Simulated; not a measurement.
# NO4H3, revPBE: a self-consistent calculation at fixed positions

Program: an electronic-structure code (development build), plane waves with its own PAW datasets. The system is an isolated atom, molecule or cluster in a periodic box.

## Input

Lengths are in Å, energies in eV and positions fractional. Keys for the starting density, mixing and convergence are left out.

```yaml
crystal:
  lattice:
    - [10.022759, 0.0, 0.0]
    - [0.0, 11.724821, 0.0]
    - [0.0, 0.0, 13.084613]
  atoms:
    - { symbol: "N", position: [0.526106796, 0.441049539, 0.38680673], spin: 0.2 }
    - { symbol: O, position: [0.466204648, 0.45586458, 0.473366925], spin: 0.2 }
    - { symbol: O, position: [0.413551996, 0.564872695, 0.468190346], spin: 0.2 }
    - { symbol: O, position: [0.489423341, 0.62438017, 0.529109599], spin: 0.2 }
    - { symbol: O, position: [0.429285366, 0.625126448, 0.617587357], spin: 0.2 }
    - { symbol: H, position: [0.458847322, 0.436950085, 0.325591687] }
    - { symbol: H, position: [0.586448004, 0.374873552, 0.387088598] }
    - { symbol: H, position: [0.492377189, 0.604193711, 0.674408313] }
kpoints:
  mp_grid: { grid: [1, 1, 1], shift: [0.0, 0.0, 0.0] }
magnetization:
  spin_polarized: true
scf:
  occupations: { method: gaussian, width: 0.0673 }
hamiltonian:
  pseudopotentials: { kind: paw }
  xc: revpbe
basis:
  ecutwfc: 420
total_charge: -1
```

## Result

- Free energy: -2697.6720 eV per cell, -337.2090 eV per atom (its zero depends on the PAW datasets)
- Energy extrapolated to zero smearing: -2697.6631 eV per cell
- Valence electrons: 33
- k-points at the start of the run: 1
- Spin: collinear, with every site's spin moment under 0.01 μB

Electrons near each atom are the smooth valence density's integral over a sphere (radii in Å: N 1.02, O 0.95, H 0.66). The spheres may overlap, only waves up to 11 Å⁻¹ are summed, and the values aren't ionic charges.

| Atom | Electrons |
|---|---|
| N 1 | 5.82 |
| O 2 | 6.12 |
| O 3 | 6.07 |
| O 4 | 6.21 |
| O 5 | 6.06 |
| H 6 | 0.92 |
| H 7 | 1.02 |
| H 8 | 0.96 |

Long-wave Fourier components of the smooth valence density, as its integral over the cell times exp(-iG·r), in electrons:

| h k l | d, Å | Re | Im |
|---|---|---|---|
| 0 0 1 | 13.085 | -27.0 | -0.90 |
| 0 1 0 | 11.725 | -26.2 | 6.81 |
| 1 0 0 | 10.023 | -29.1 | -6.17 |
| 0 1 1 | 8.732 | 16.7 | -4.13 |
| 0 1 -1 | 8.732 | 27.9 | -7.98 |
| 1 0 1 | 7.957 | 26.3 | 6.44 |
| 1 0 -1 | 7.957 | 23.0 | 4.60 |
| 1 1 0 | 7.619 | 27.2 | -1.02 |
| 1 -1 0 | 7.619 | 20.4 | 11.1 |
| 1 1 1 | 6.584 | -19.0 | -0.26 |
| 1 1 -1 | 6.584 | -27.0 | 1.82 |
| 1 -1 1 | 6.584 | -23.7 | -12.6 |
| 1 -1 -1 | 6.584 | -11.4 | -7.29 |
| 0 0 2 | 6.542 | 16.0 | 1.81 |

This state isn't known to be the ground state.
